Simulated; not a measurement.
# OCr, PBE: a self-consistent calculation at fixed positions

Program: an electronic-structure code (development build), plane waves with its own PAW datasets. The system is an isolated atom, molecule or cluster in a periodic box.

## Input

Lengths are in Å, energies in eV and positions fractional. Keys for the starting density, mixing and convergence are left out.

```yaml
crystal:
  lattice:
    - [9.804195, 0.0, 0.0]
    - [0.0, 9.727309, 0.0]
    - [0.0, 0.0, 9.065706]
  atoms:
    - { symbol: O, position: [0.821273, 0.516542, 0.045645] }
    - { symbol: Cr, position: [0.802046, 0.652631, 0.905002] }
kpoints:
  mp_grid: { grid: [1, 1, 1], shift: [0.0, 0.0, 0.0] }
magnetization:
  spin_polarized: false
scf:
  occupations: { method: fermi_dirac }
  lower_state_search: "off"
hamiltonian:
  pseudopotentials: { kind: paw }
  xc: pbe
basis:
  ecutwfc: 420
```

## Result

- Free energy: -3937.8401 eV per cell, -1968.9201 eV per atom (its zero depends on the PAW datasets)
- Energy extrapolated to zero smearing: -3937.5972 eV per cell
- Valence electrons: 20
- k-points at the start of the run: 1
- Spin: not polarised

Electrons near each atom are the smooth valence density's integral over a sphere (radii in Å: O 0.95, Cr 1.40). The spheres may overlap, only waves up to 11 Å⁻¹ are summed, and the values aren't ionic charges.

| Atom | Electrons |
|---|---|
| O 1 | 5.38 |
| Cr 2 | 13.01 |

Long-wave Fourier components of the smooth valence density, as its integral over the cell times exp(-iG·r), in electrons:

| h k l | d, Å | Re | Im |
|---|---|---|---|
| 1 0 0 | 9.804 | 6.84 | 17.8 |
| 0 1 0 | 9.727 | -13.7 | 11.2 |
| 0 0 1 | 9.066 | 16.6 | 5.44 |
| 1 1 0 | 6.905 | -15.0 | -8.61 |
| 1 -1 0 | 6.905 | 5.27 | -15.7 |
| 1 0 1 | 6.656 | 0.76 | 16.3 |
| 1 0 -1 | 6.656 | 10.7 | 13.3 |
| 0 1 1 | 6.632 | -16.9 | 6.61 |
| 0 1 -1 | 6.632 | -6.17 | 11.4 |
| 1 1 1 | 5.493 | -11.7 | -12.9 |
| 1 1 -1 | 5.493 | -12.9 | -1.96 |
| 1 -1 1 | 5.493 | 7.89 | -8.79 |
| 1 -1 -1 | 5.493 | 0.09 | -17.5 |
| 2 0 0 | 4.902 | -12.5 | 11.3 |

This state isn't known to be the ground state.
